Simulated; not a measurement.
# VF3K, r2SCAN0: a self-consistent calculation at fixed positions

Program: an electronic-structure code (development build), plane waves with its own PAW datasets. The cell matches entry 4344527 of the Crystallography Open Database, at 1.003 times its volume per atom.

## Input

Lengths are in Å, energies in eV and positions fractional. Keys for the starting density, mixing and convergence are left out.

```yaml
crystal:
  lattice:
    - [4.134713, 0.0, 0.0]
    - [0.0, 4.134713, 0.0]
    - [0.0, 0.0, 4.134713]
  atoms:
    - { symbol: V, position: [0.5, 0.5, 0.5], spin: 2.0 }
    - { symbol: F, position: [0.5, 0.5, 0.0] }
    - { symbol: F, position: [0.0, 0.5, 0.5] }
    - { symbol: F, position: [0.5, 0.0, 0.5] }
    - { symbol: K, position: [0.0, 0.0, 0.0] }
kpoints:
  mp_grid: { grid: [3, 3, 3], shift: [0, 0, 0] }
magnetization:
  spin_polarized: true
scf:
  occupations: { method: fermi_dirac }
hamiltonian:
  pseudopotentials: { kind: paw }
  xc: r2scan0
basis:
  ecutwfc: 500
```

## Result

The hybrid ran on the mesh above. Its free energy and density were then corrected to a 4×4×4 mesh, by adding the change that an r2SCAN run showed between the two meshes.

- Free energy: -6893.5905 eV per cell, -1378.7181 eV per atom (its zero depends on the PAW datasets)
- Valence electrons: 43
- k-points at the start of the run: 4
- Spin: collinear
- Total spin moment of the cell: about 3.0 μB

Electrons near each atom are the smooth valence density's integral over a sphere (radii in Å: V 1.40, F 0.96, K 1.40). The spheres may overlap, only waves up to 11 Å⁻¹ are summed, and the values aren't ionic charges. The spin moments are the program's own, from other spheres that don't overlap.

| Atom | Electrons | Spin moment, μB |
|---|---|---|
| V 1 | 12.30 | 2.29 |
| F 2 | 6.79 | 0.03 |
| F 3 | 6.79 | 0.03 |
| F 4 | 6.79 | 0.03 |
| K 5 | 7.82 | 0.00 |

Long-wave Fourier components of the smooth valence density, as its integral over the cell times exp(-iG·r), in electrons:

| h k l | d, Å | Re | Im |
|---|---|---|---|
| 0 0 1 | 4.135 | -9.88 | 0.00 |
| 0 1 0 | 4.135 | -9.88 | 0.00 |
| 1 0 0 | 4.135 | -9.88 | 0.00 |
| 0 1 1 | 2.924 | 7.68 | 0.00 |
| 0 1 -1 | 2.924 | 7.68 | 0.00 |
| 1 0 1 | 2.924 | 7.68 | 0.00 |
| 1 0 -1 | 2.924 | 7.68 | 0.00 |
| 1 1 0 | 2.924 | 7.68 | 0.00 |
| 1 -1 0 | 2.924 | 7.68 | 0.00 |
| 1 1 1 | 2.387 | 11.2 | 0.00 |
| 1 1 -1 | 2.387 | 11.2 | 0.00 |
| 1 -1 1 | 2.387 | 11.2 | 0.00 |
| 1 -1 -1 | 2.387 | 11.2 | 0.00 |
| 0 0 2 | 2.067 | 21.7 | 0.00 |

This state isn't known to be the ground state. A hybrid can settle in a wrong state on a partly filled d or f shell, so these values are doubtful.
